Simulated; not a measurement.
# O2Na5SNi, PBE: a self-consistent calculation at fixed positions

Program: an electronic-structure code (development build), plane waves with its own PAW datasets. The cell is strained, with displaced atoms. It was generated, and needn't be a real material.

## Input

Lengths are in Å, energies in eV and positions fractional. Keys for the starting density, mixing and convergence are left out.

```yaml
crystal:
  lattice:
    - [4.651739, 0.03735, 0.036395]
    - [0.03735, 4.601704, 0.003499]
    - [0.064668, 0.006218, 8.192586]
  atoms:
    - { symbol: O, position: [0.025574, 0.955728, 0.211825] }
    - { symbol: O, position: [0.015914, 0.957185, 0.74599] }
    - { symbol: Na, position: [0.048266, 0.446279, 0.260274] }
    - { symbol: Na, position: [0.487548, 0.01273, 0.257007] }
    - { symbol: Na, position: [0.979826, 0.508343, 0.732097] }
    - { symbol: Na, position: [0.491283, 0.037093, 0.735986] }
    - { symbol: S, position: [0.53108, 0.46434, 0.51078] }
    - { symbol: Na, position: [0.003617, 0.952895, 0.487] }
    - { symbol: Ni, position: [0.98155, 0.952365, 0.004159] }
kpoints:
  mp_grid: { grid: [4, 4, 3], shift: [0.0, 0.0, 0.0] }
magnetization:
  spin_polarized: false
scf:
  occupations: { method: fermi_dirac }
  lower_state_search: "off"
hamiltonian:
  pseudopotentials: { kind: paw }
  xc: pbe
basis:
  ecutwfc: 420
```

## Result

- Free energy: -15312.2201 eV per cell, -1701.3578 eV per atom (its zero depends on the PAW datasets)
- Energy extrapolated to zero smearing: -15312.1040 eV per cell
- Valence electrons: 81
- k-points at the start of the run: 26
- Spin: not polarised

Electrons near each atom are the smooth valence density's integral over a sphere (radii in Å: O 0.95, Na 1.40, S 1.32, Ni 1.38). The spheres may overlap, only waves up to 11 Å⁻¹ are summed, and the values aren't ionic charges.

| Atom | Electrons |
|---|---|
| O 1 | 5.69 |
| O 2 | 5.58 |
| Na 3 | 8.36 |
| Na 4 | 8.37 |
| Na 5 | 8.46 |
| Na 6 | 8.39 |
| S 7 | 5.26 |
| Na 8 | 8.47 |
| Ni 9 | 17.87 |

Long-wave Fourier components of the smooth valence density, as its integral over the cell times exp(-iG·r), in electrons:

| h k l | d, Å | Re | Im |
|---|---|---|---|
| 0 0 1 | 8.192 | 1.84 | -0.57 |
| 1 0 0 | 4.651 | 29.5 | -1.20 |
| 0 1 0 | 4.601 | 28.9 | 4.38 |
| 0 0 2 | 4.096 | -12.7 | -4.23 |
| 1 0 1 | 4.072 | 8.99 | 0.30 |
| 1 0 -1 | 4.018 | 16.1 | 1.82 |
| 0 1 1 | 4.014 | 11.4 | 2.28 |
| 0 1 -1 | 4.010 | 14.1 | 5.41 |
| 1 1 0 | 3.298 | 4.73 | 9.49 |
| 1 -1 0 | 3.245 | 6.19 | -9.84 |
| 1 0 2 | 3.098 | 9.48 | 3.49 |
| 1 1 1 | 3.072 | 5.38 | 3.24 |
| 0 1 2 | 3.061 | 8.59 | 5.45 |
| 0 1 -2 | 3.057 | 7.41 | 8.36 |

This state isn't known to be the ground state.
